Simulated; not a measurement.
# Pt6Ta2Zn2F4, PBE: a self-consistent calculation at fixed positions

Program: an electronic-structure code (development build), plane waves with its own PAW datasets. The cell is a stack of two films. It was generated, and needn't be a real material.

## Input

Lengths are in Å, energies in eV and positions fractional. Keys for the starting density, mixing and convergence are left out.

```yaml
crystal:
  lattice:
    - [4.807206, -0.027622, 0.00255]
    - [0.026717, -4.64109, 0.011141]
    - [0.004999, -0.022578, 9.464786]
  atoms:
    - { symbol: Pt, position: [0.195611, 0.990952, 0.238695] }
    - { symbol: Pt, position: [0.516838, 0.542524, 0.521186] }
    - { symbol: Pt, position: [0.976546, 0.477491, 0.355559] }
    - { symbol: Pt, position: [0.97613, 0.491089, 0.057301] }
    - { symbol: Pt, position: [0.676853, 0.05113, 0.071264] }
    - { symbol: Pt, position: [0.713532, 0.019238, 0.371342] }
    - { symbol: Ta, position: [0.504412, 0.500296, 0.224568] }
    - { symbol: Ta, position: [0.15014, 0.99634, 0.516239] }
    - { symbol: Zn, position: [0.734142, 0.309742, 0.689101] }
    - { symbol: Zn, position: [0.240995, 0.843962, 0.870611] }
    - { symbol: F, position: [0.0397, 0.644473, 0.723976] }
    - { symbol: F, position: [0.549137, 0.465426, 0.876026] }
    - { symbol: F, position: [0.42032, 0.022504, 0.694837] }
    - { symbol: F, position: [0.003596, 0.076656, 0.847607] }
kpoints:
  mp_grid: { grid: [4, 4, 2], shift: [0.0, 0.0, 0.0] }
magnetization:
  spin_polarized: false
scf:
  occupations: { method: fermi_dirac }
  lower_state_search: "off"
hamiltonian:
  pseudopotentials: { kind: paw }
  xc: pbe
basis:
  ecutwfc: 420
```

## Result

- Free energy: -104871.8563 eV per cell, -7490.8469 eV per atom (its zero depends on the PAW datasets)
- Energy extrapolated to zero smearing: -104871.7449 eV per cell
- Valence electrons: 186
- k-points at the start of the run: 20
- Spin: not polarised

Electrons near each atom are the smooth valence density's integral over a sphere (radii in Å: Pt 1.40, Ta 1.40, Zn 1.40, F 0.96). The spheres may overlap, only waves up to 11 Å⁻¹ are summed, and the values aren't ionic charges.

| Atom | Electrons |
|---|---|
| Pt 1 | 17.13 |
| Pt 2 | 17.16 |
| Pt 3 | 17.26 |
| Pt 4 | 16.92 |
| Pt 5 | 16.93 |
| Pt 6 | 17.31 |
| Ta 7 | 11.13 |
| Ta 8 | 11.06 |
| Zn 9 | 11.65 |
| Zn 10 | 12.73 |
| F 11 | 6.70 |
| F 12 | 6.63 |
| F 13 | 6.75 |
| F 14 | 6.87 |

Long-wave Fourier components of the smooth valence density, as its integral over the cell times exp(-iG·r), in electrons:

| h k l | d, Å | Re | Im |
|---|---|---|---|
| 0 0 1 | 9.465 | -7.63 | -22.0 |
| 1 0 0 | 4.807 | 5.86 | 9.10 |
| 0 0 2 | 4.732 | -4.98 | 6.28 |
| 0 1 0 | 4.641 | 3.26 | -5.45 |
| 1 0 1 | 4.288 | 15.7 | -7.11 |
| 1 0 -1 | 4.284 | 3.00 | 6.07 |
| 0 1 1 | 4.175 | 1.55 | -3.22 |
| 0 1 -1 | 4.159 | 7.13 | 2.96 |
| 1 0 2 | 3.374 | 0.93 | 22.6 |
| 1 0 -2 | 3.371 | -9.51 | -0.53 |
| 1 1 0 | 3.358 | 20.6 | -10.4 |
| 0 1 2 | 3.321 | -16.7 | 8.42 |
| 1 -1 0 | 3.320 | -23.6 | -13.9 |
| 0 1 -2 | 3.306 | -1.19 | -2.66 |

This state isn't known to be the ground state.
